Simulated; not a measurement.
# PdF2Bi2, PBE +U: a self-consistent calculation at fixed positions

Program: an electronic-structure code (development build), plane waves with its own PAW datasets. The cell is a known structure type with other elements put in, then strained and with its atoms displaced. It was generated, and needn't be a real material.

## Input

Lengths are in Å, energies in eV and positions fractional. Keys for the starting density, mixing and convergence are left out.

```yaml
crystal:
  lattice:
    - [0.022938, 3.374512, -0.006491]
    - [4.994473, 0.034736, 0.010907]
    - [2.496856, 1.715304, -5.395675]
  atoms:
    - { symbol: Pd, position: [0.975628, 0.941475, 0.064083], spin: 1.0 }
    - { symbol: F, position: [0.392803, 0.841082, 0.217725], spin: 0.0 }
    - { symbol: F, position: [0.518648, 0.151588, 0.71539], spin: 0.0 }
    - { symbol: Bi, position: [0.390344, 0.379026, 0.254835], spin: 0.0 }
    - { symbol: Bi, position: [0.614497, 0.695785, 0.71266], spin: 0.0 }
kpoints:
  mp_grid: { grid: [6, 4, 4], shift: [0.5, 0.5, 0.0] }
magnetization:
  spin_polarized: true
scf:
  occupations: { method: cold, width: 0.0399 }
hamiltonian:
  pseudopotentials: { kind: paw }
  xc: pbe
  hubbard:
    projectors: all-electron-ortho-atomic
    sites: [{ species: Pd, l: d, u_eff: 1.23 }]
    double_counting: amf
basis:
  ecutwfc: 420
```

## Result

- Free energy: -33378.4067 eV per cell, -6675.6813 eV per atom (its zero depends on the PAW datasets)
- Energy extrapolated to zero smearing: -33378.4067 eV per cell
- Valence electrons: 62
- k-points at the start of the run: 48
- Spin: collinear
- Total spin moment of the cell: about 0.4 μB

Electrons near each atom are the smooth valence density's integral over a sphere (radii in Å: Pd 1.40, F 0.96, Bi 1.40). The spheres may overlap, only waves up to 11 Å⁻¹ are summed, and the values aren't ionic charges. The spin moments are the program's own, from other spheres that don't overlap.

| Atom | Electrons | Spin moment, μB |
|---|---|---|
| Pd 1 | 17.72 | 0.23 |
| F 2 | 6.89 | 0.05 |
| F 3 | 6.67 | 0.01 |
| Bi 4 | 12.79 | 0.00 |
| Bi 5 | 12.75 | 0.00 |

Eigenvalues of the Hubbard occupation matrices (spin up; spin down):

- Pd 1 4d: 0.84 0.94 0.97 0.97 0.98; 0.67 0.82 0.97 0.97 0.98

Long-wave Fourier components of the smooth valence density, as its integral over the cell times exp(-iG·r), in electrons:

| h k l | d, Å | Re | Im |
|---|---|---|---|
| 0 0 1 | 5.398 | 11.1 | -6.36 |
| 0 1 0 | 4.540 | 9.08 | 8.15 |
| 0 1 1 | 4.525 | 8.14 | 4.09 |
| 1 0 1 | 3.224 | -0.76 | -5.88 |
| 1 0 0 | 3.217 | -10.5 | -0.68 |
| 0 1 -1 | 2.926 | 12.4 | 5.02 |
| 0 1 2 | 2.913 | 16.0 | -7.69 |
| 1 1 1 | 2.814 | 16.6 | -5.81 |
| 1 -1 0 | 2.778 | 15.8 | -1.55 |
| 0 0 2 | 2.699 | -14.9 | -14.5 |
| 0 2 1 | 2.497 | 29.6 | 1.04 |
| 1 1 2 | 2.496 | 9.36 | -1.38 |
| 1 1 0 | 2.494 | 5.24 | 4.84 |
| 1 -1 1 | 2.476 | 7.96 | -4.93 |

This state isn't known to be the ground state.
